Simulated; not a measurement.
# Hg2Na, a composed functional: a self-consistent calculation at fixed positions

Program: an electronic-structure code (development build), plane waves with its own PAW datasets. The cell matches entry 2310236 of the Crystallography Open Database, at 1.042 times its volume per atom.

## Input

Lengths are in Å, energies in eV and positions fractional. Keys for the starting density, mixing and convergence are left out.

```yaml
crystal:
  lattice:
    - [2.548929, 4.414872, 0.0]
    - [-2.548929, 4.414872, 0.0]
    - [0.0, 0.0, 3.274631]
  atoms:
    - { symbol: Hg, position: [0.3333, 0.3334, 0.5] }
    - { symbol: Hg, position: [0.6666, 0.6667, 0.5] }
    - { symbol: Na, position: [0.0, 0.0, 0.0] }
kpoints:
  mp_grid: { grid: [3, 3, 3], shift: [0, 0, 0] }
magnetization:
  spin_polarized: false
scf:
  occupations: { method: fermi_dirac }
hamiltonian:
  pseudopotentials: { kind: paw }
  xc:
    exchange: pbe
    correlation: pbe
    exx: { coeff: 0.489, omega: 0.222 }
basis:
  ecutwfc: 420
```

## Result

The hybrid ran on the mesh above. Its free energy and density were then corrected to a 4×4×6 mesh, by adding the change that a PBE run showed between the two meshes.

- Free energy: -29127.2759 eV per cell, -9709.0920 eV per atom (its zero depends on the PAW datasets)
- Valence electrons: 49
- k-points at the start of the run: 8
- Spin: not polarised

Electrons near each atom are the smooth valence density's integral over a sphere (radii in Å: Hg 1.40, Na 1.40). The spheres may overlap, only waves up to 11 Å⁻¹ are summed, and the values aren't ionic charges.

| Atom | Electrons |
|---|---|
| Hg 1 | 18.57 |
| Hg 2 | 18.57 |
| Na 3 | 8.24 |

Long-wave Fourier components of the smooth valence density, as its integral over the cell times exp(-iG·r), in electrons:

| h k l | d, Å | Re | Im |
|---|---|---|---|
| 0 1 0 | 4.415 | -8.36 | 0.01 |
| 1 0 0 | 4.415 | -8.36 | -0.01 |
| 1 1 0 | 4.415 | -8.35 | 0.00 |
| 0 0 1 | 3.275 | -19.9 | 0.00 |
| 0 1 1 | 2.630 | 17.4 | 0.00 |
| 0 1 -1 | 2.630 | 17.4 | 0.00 |
| 1 0 1 | 2.630 | 17.4 | 0.00 |
| 1 0 -1 | 2.630 | 17.4 | 0.00 |
| 1 1 1 | 2.630 | 17.4 | 0.00 |
| 1 1 -1 | 2.630 | 17.4 | 0.00 |
| 1 -1 0 | 2.549 | 27.5 | 0.01 |
| 1 2 0 | 2.549 | 27.5 | -0.01 |
| 2 1 0 | 2.549 | 27.5 | 0.01 |
| 0 2 0 | 2.207 | -3.25 | 0.01 |

This state isn't known to be the ground state.
